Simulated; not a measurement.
# Hg2Bi4S8, PBE: a self-consistent calculation at fixed positions

Program: an electronic-structure code (development build), plane waves with its own PAW datasets. The cell is a slab in vacuum. It was generated, and needn't be a real material.

## Input

Lengths are in Å, energies in eV and positions fractional. Keys for the starting density, mixing and convergence are left out.

```yaml
crystal:
  lattice:
    - [7.579895, 0.0, 0.0]
    - [-1.076797, 12.79537, 0.0]
    - [0.0, 0.0, 14.490877]
  atoms:
    - { symbol: Hg, position: [0.891345, 0.053944, 0.185822] }
    - { symbol: Hg, position: [0.386528, 0.555853, 0.19461] }
    - { symbol: Bi, position: [0.920521, 0.654403, 0.27003] }
    - { symbol: Bi, position: [0.832956, 0.398675, 0.1374] }
    - { symbol: Bi, position: [0.555225, 0.85612, 0.011781] }
    - { symbol: Bi, position: [0.37186, 0.180303, 0.102346] }
    - { symbol: S, position: [0.246861, 0.949917, 0.117924] }
    - { symbol: S, position: [0.588211, 0.12543, 0.258175] }
    - { symbol: S, position: [0.708792, 0.880189, 0.192729] }
    - { symbol: S, position: [0.045392, 0.200321, 0.195892] }
    - { symbol: S, position: [0.772141, 0.56793, 0.128789] }
    - { symbol: S, position: [0.12738, 0.450282, 0.029388] }
    - { symbol: S, position: [0.255121, 0.703022, 0.144641] }
    - { symbol: S, position: [0.539576, 0.363133, 0.241297] }
kpoints:
  mp_grid: { grid: [3, 2, 1], shift: [0.5, 0.0, 0.0] }
magnetization:
  spin_polarized: false
scf:
  occupations: { method: fermi_dirac }
  lower_state_search: "off"
hamiltonian:
  pseudopotentials: { kind: paw }
  xc: pbe
basis:
  ecutwfc: 420
```

## Result

- Free energy: -84421.5914 eV per cell, -6030.1137 eV per atom (its zero depends on the PAW datasets)
- Energy extrapolated to zero smearing: -84421.3541 eV per cell
- Valence electrons: 148
- k-points at the start of the run: 4
- Spin: not polarised

Electrons near each atom are the smooth valence density's integral over a sphere (radii in Å: Hg 1.40, Bi 1.40, S 1.32). The spheres may overlap, only waves up to 11 Å⁻¹ are summed, and the values aren't ionic charges.

| Atom | Electrons |
|---|---|
| Hg 1 | 18.75 |
| Hg 2 | 18.50 |
| Bi 3 | 12.62 |
| Bi 4 | 12.84 |
| Bi 5 | 12.55 |
| Bi 6 | 12.51 |
| S 7 | 4.92 |
| S 8 | 4.95 |
| S 9 | 5.01 |
| S 10 | 5.41 |
| S 11 | 5.42 |
| S 12 | 4.98 |
| S 13 | 5.09 |
| S 14 | 5.03 |

Long-wave Fourier components of the smooth valence density, as its integral over the cell times exp(-iG·r), in electrons:

| h k l | d, Å | Re | Im |
|---|---|---|---|
| 0 0 1 | 14.491 | 69.4 | -108 |
| 0 1 0 | 12.795 | -5.26 | -0.43 |
| 0 1 1 | 9.591 | -0.68 | 6.76 |
| 0 1 -1 | 9.591 | 7.70 | -10.8 |
| 1 0 0 | 7.553 | -4.52 | 10.5 |
| 0 0 2 | 7.245 | -39.3 | -73.2 |
| 1 -1 0 | 6.757 | 0.94 | 12.8 |
| 1 0 1 | 6.698 | 1.26 | -6.96 |
| 1 0 -1 | 6.698 | -21.2 | 2.55 |
| 0 2 0 | 6.398 | 18.5 | -18.2 |
| 0 1 2 | 6.305 | -1.50 | 3.81 |
| 0 1 -2 | 6.305 | 23.5 | 2.23 |
| 1 1 0 | 6.278 | -0.77 | 2.93 |
| 1 -1 1 | 6.124 | -0.17 | 6.22 |

This state isn't known to be the ground state.
